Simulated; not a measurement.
# F6CrCs2, r2SCAN: a self-consistent calculation at fixed positions

Program: an electronic-structure code (development build), plane waves with its own PAW datasets. The cell is a slab in vacuum. It was generated, and needn't be a real material.

## Input

Lengths are in Å, energies in eV and positions fractional. Keys for the starting density, mixing and convergence are left out.

```yaml
crystal:
  lattice:
    - [6.560979, 0.0, 0.0]
    - [-3.246867, -5.569606, 0.0]
    - [0.0, 0.0, 19.62632136]
  atoms:
    - { symbol: F, position: [0.422411, 0.961943, 0.553629] }
    - { symbol: F, position: [0.036557, 0.957811, 0.55354301] }
    - { symbol: F, position: [0.904329, 0.710388, 0.45002465] }
    - { symbol: F, position: [0.293406, 0.706934, 0.4501238] }
    - { symbol: F, position: [0.308883, 0.100817, 0.44806709] }
    - { symbol: F, position: [0.038315, 0.575191, 0.55329118] }
    - { symbol: Cr, position: [0.173081, 0.838639, 0.4977134] }
    - { symbol: Cs, position: [0.503971, 0.497686, 0.56690814] }
    - { symbol: Cs, position: [0.842826, 0.173488, 0.43309186] }
kpoints:
  mp_grid: { grid: [3, 3, 1], shift: [0.0, 0.0, 0.0] }
magnetization:
  spin_polarized: true
scf:
  occupations: { method: fermi_dirac }
hamiltonian:
  pseudopotentials: { kind: paw }
  xc: r2scan
efield:
  axis: 3
  dipole_correction: true
  amplitude: 0.026
basis:
  ecutwfc: 500
```

## Result

- Free energy: -19622.0134 eV per cell, -2180.2237 eV per atom (its zero depends on the PAW datasets)
- Energy extrapolated to zero smearing: -19622.0054 eV per cell
- Valence electrons: 74
- k-points at the start of the run: 5
- Spin: collinear
- Total spin moment of the cell: about 2.0 μB

Electrons near each atom are the smooth valence density's integral over a sphere (radii in Å: F 0.96, Cr 1.40, Cs 1.40). The spheres may overlap, only waves up to 11 Å⁻¹ are summed, and the values aren't ionic charges. The spin moments are the program's own, from other spheres that don't overlap.

| Atom | Electrons | Spin moment, μB |
|---|---|---|
| F 1 | 6.76 | 0.02 |
| F 2 | 6.75 | 0.00 |
| F 3 | 6.77 | 0.02 |
| F 4 | 6.80 | 0.02 |
| F 5 | 6.78 | 0.03 |
| F 6 | 6.75 | 0.01 |
| Cr 7 | 16.11 | 1.50 |
| Cs 8 | 6.67 | 0.00 |
| Cs 9 | 6.67 | 0.00 |

Long-wave Fourier components of the smooth valence density, as its integral over the cell times exp(-iG·r), in electrons:

| h k l | d, Å | Re | Im |
|---|---|---|---|
| 0 0 1 | 19.626 | -69.4 | 0.20 |
| 0 0 2 | 9.813 | 56.8 | -0.28 |
| 0 0 3 | 6.542 | -39.1 | 0.15 |
| 1 0 0 | 5.668 | 11.2 | -20.3 |
| 1 -1 0 | 5.638 | -11.6 | -20.7 |
| 0 1 0 | 5.570 | 11.8 | 19.8 |
| 1 0 1 | 5.446 | -9.77 | 17.9 |
| 1 0 -1 | 5.446 | -12.0 | 21.8 |
| 1 -1 1 | 5.419 | 12.6 | 22.1 |
| 1 -1 -1 | 5.419 | 10.1 | 18.3 |
| 0 1 1 | 5.358 | -13.0 | -21.4 |
| 0 1 -1 | 5.358 | -10.2 | -17.4 |
| 1 0 2 | 4.908 | 8.34 | -15.4 |
| 1 0 -2 | 4.908 | 11.8 | -21.5 |

This state isn't known to be the ground state.
